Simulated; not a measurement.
# S2TlNi2, PBEsol: a self-consistent calculation at fixed positions

Program: an electronic-structure code (development build), plane waves with its own PAW datasets. The cell is a known structure type with other elements put in, at an estimated volume. It was generated, and needn't be a real material.

## Input

Lengths are in Å, energies in eV and positions fractional. Keys for the starting density, mixing and convergence are left out.

```yaml
crystal:
  lattice:
    - [0.0, 3.69776281, 0.0]
    - [3.69776281, 0.0, 0.0]
    - [1.84888091, 1.84888091, -6.40312889]
  atoms:
    - { symbol: S, position: [0.3474, 0.3474, 0.3052] }
    - { symbol: S, position: [0.6526, 0.6526, 0.6948] }
    - { symbol: Tl, position: [0.0, 0.0, 0.0] }
    - { symbol: Ni, position: [0.75, 0.25, 0.5], spin: 2, spin_axis: [0.46541, 0.00287, -0.88509] }
    - { symbol: Ni, position: [0.25, 0.75, 0.5], spin: 2, spin_axis: [-0.19216, 0.87336, 0.44757] }
kpoints:
  mp_grid: { grid: [5, 5, 3], shift: [0.5, 0.5, 0.0] }
magnetization:
  noncollinear: true
  spin_orbit: false
scf:
  occupations: { method: fermi_dirac }
hamiltonian:
  pseudopotentials: { kind: paw }
  xc: pbesol
basis:
  ecutwfc: 420
```

## Result

- Free energy: -24677.3146 eV per cell, -4935.4629 eV per atom (its zero depends on the PAW datasets)
- Energy extrapolated to zero smearing: -24677.2263 eV per cell
- Valence electrons: 61
- k-points at the start of the run: 24
- Spin: spinor wavefunctions, with every site's spin moment under 0.01 μB

Electrons near each atom are the smooth valence density's integral over a sphere (radii in Å: S 1.32, Tl 1.40, Ni 1.38). The spheres may overlap, only waves up to 11 Å⁻¹ are summed, and the values aren't ionic charges.

| Atom | Electrons |
|---|---|
| S 1 | 5.54 |
| S 2 | 5.54 |
| Tl 3 | 11.18 |
| Ni 4 | 18.15 |
| Ni 5 | 18.15 |

Long-wave Fourier components of the smooth valence density, as its integral over the cell times exp(-iG·r), in electrons:

| h k l | d, Å | Re | Im |
|---|---|---|---|
| 0 0 1 | 6.403 | -25.9 | 0.00 |
| 0 1 0 | 3.553 | 4.27 | 0.00 |
| 0 1 1 | 3.553 | 4.27 | 0.00 |
| 1 0 0 | 3.553 | 4.27 | 0.00 |
| 1 0 1 | 3.553 | 4.27 | 0.00 |
| 0 0 2 | 3.202 | 30.9 | 0.00 |
| 0 1 -1 | 2.795 | 10.7 | 0.00 |
| 1 0 -1 | 2.795 | 10.7 | 0.00 |
| 0 1 2 | 2.795 | 10.7 | 0.00 |
| 1 0 2 | 2.795 | 10.7 | 0.00 |
| 1 1 1 | 2.615 | -15.5 | 0.00 |
| 1 -1 0 | 2.615 | -15.5 | 0.00 |
| 1 1 0 | 2.421 | 28.3 | 0.00 |
| 1 1 2 | 2.421 | 28.3 | 0.00 |

This state isn't known to be the ground state.
